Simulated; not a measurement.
# Nd4Pd4P4, a composed functional: a self-consistent calculation at fixed positions

Program: an electronic-structure code (development build), plane waves with its own PAW datasets. The cell is strained, with displaced atoms. It was generated, and needn't be a real material.

## Input

Lengths are in Å, energies in eV and positions fractional. Keys for the starting density, mixing and convergence are left out.

```yaml
crystal:
  lattice:
    - [6.368267, 3.658736, -0.009072]
    - [-2.125353, 3.663235, -0.02776]
    - [2.138458, 3.612477, 7.78294]
  atoms:
    - { symbol: Nd, position: [0.272482, 0.228466, 0.491934] }
    - { symbol: Nd, position: [0.716643, 0.768958, 0.481216] }
    - { symbol: Nd, position: [0.016475, 0.050329, 0.971607] }
    - { symbol: Nd, position: [0.528609, 0.504386, 0.992475] }
    - { symbol: Pd, position: [0.45506, 0.138574, 0.75764] }
    - { symbol: Pd, position: [0.964518, 0.605224, 0.758267] }
    - { symbol: Pd, position: [0.048445, 0.360605, 0.256243] }
    - { symbol: Pd, position: [0.530934, 0.907442, 0.213124] }
    - { symbol: P, position: [0.297949, 0.603863, 0.735903] }
    - { symbol: P, position: [0.806218, 0.080047, 0.772052] }
    - { symbol: P, position: [0.208127, 0.86079, 0.254626] }
    - { symbol: P, position: [0.671496, 0.388541, 0.278095] }
kpoints:
  mp_grid: { grid: [3, 5, 3], shift: [0.0, 0.0, 0.0] }
magnetization:
  spin_polarized: false
scf:
  occupations: { method: fermi_dirac }
  lower_state_search: "off"
hamiltonian:
  pseudopotentials: { kind: paw }
  xc: { exchange: { pbe: 0.77, rpw86: 0.23 }, correlation: lyp }
basis:
  ecutwfc: 420
```

## Result

- Free energy: -60318.2284 eV per cell, -5026.5190 eV per atom (its zero depends on the PAW datasets)
- Energy extrapolated to zero smearing: -60317.1872 eV per cell
- Valence electrons: 148
- k-points at the start of the run: 23
- Spin: not polarised

Electrons near each atom are the smooth valence density's integral over a sphere (radii in Å: Nd 1.40, Pd 1.40, P 1.39). The spheres may overlap, only waves up to 11 Å⁻¹ are summed, and the values aren't ionic charges.

| Atom | Electrons |
|---|---|
| Nd 1 | 11.59 |
| Nd 2 | 11.56 |
| Nd 3 | 11.61 |
| Nd 4 | 11.61 |
| Pd 5 | 17.51 |
| Pd 6 | 17.64 |
| Pd 7 | 17.43 |
| Pd 8 | 17.65 |
| P 9 | 4.91 |
| P 10 | 4.80 |
| P 11 | 4.88 |
| P 12 | 4.76 |

Long-wave Fourier components of the smooth valence density, as its integral over the cell times exp(-iG·r), in electrons:

| h k l | d, Å | Re | Im |
|---|---|---|---|
| 0 0 1 | 7.801 | 4.08 | 1.11 |
| 1 0 0 | 6.651 | -4.85 | -2.39 |
| 1 0 1 | 6.638 | 0.07 | 5.56 |
| 1 0 -1 | 4.249 | 0.28 | -0.54 |
| 1 0 2 | 4.239 | -6.00 | 12.9 |
| 0 1 0 | 4.101 | 2.42 | -7.09 |
| 0 1 1 | 4.074 | 0.97 | -3.39 |
| 0 0 2 | 3.900 | -30.8 | 5.95 |
| 1 -1 0 | 3.675 | -0.24 | 0.42 |
| 2 0 1 | 3.672 | 2.48 | -0.27 |
| 1 1 1 | 3.662 | -2.42 | -1.73 |
| 1 -1 1 | 3.338 | 31.0 | 2.76 |
| 1 1 0 | 3.331 | -37.2 | -3.39 |
| 2 0 0 | 3.326 | 37.6 | -5.20 |

This state isn't known to be the ground state.
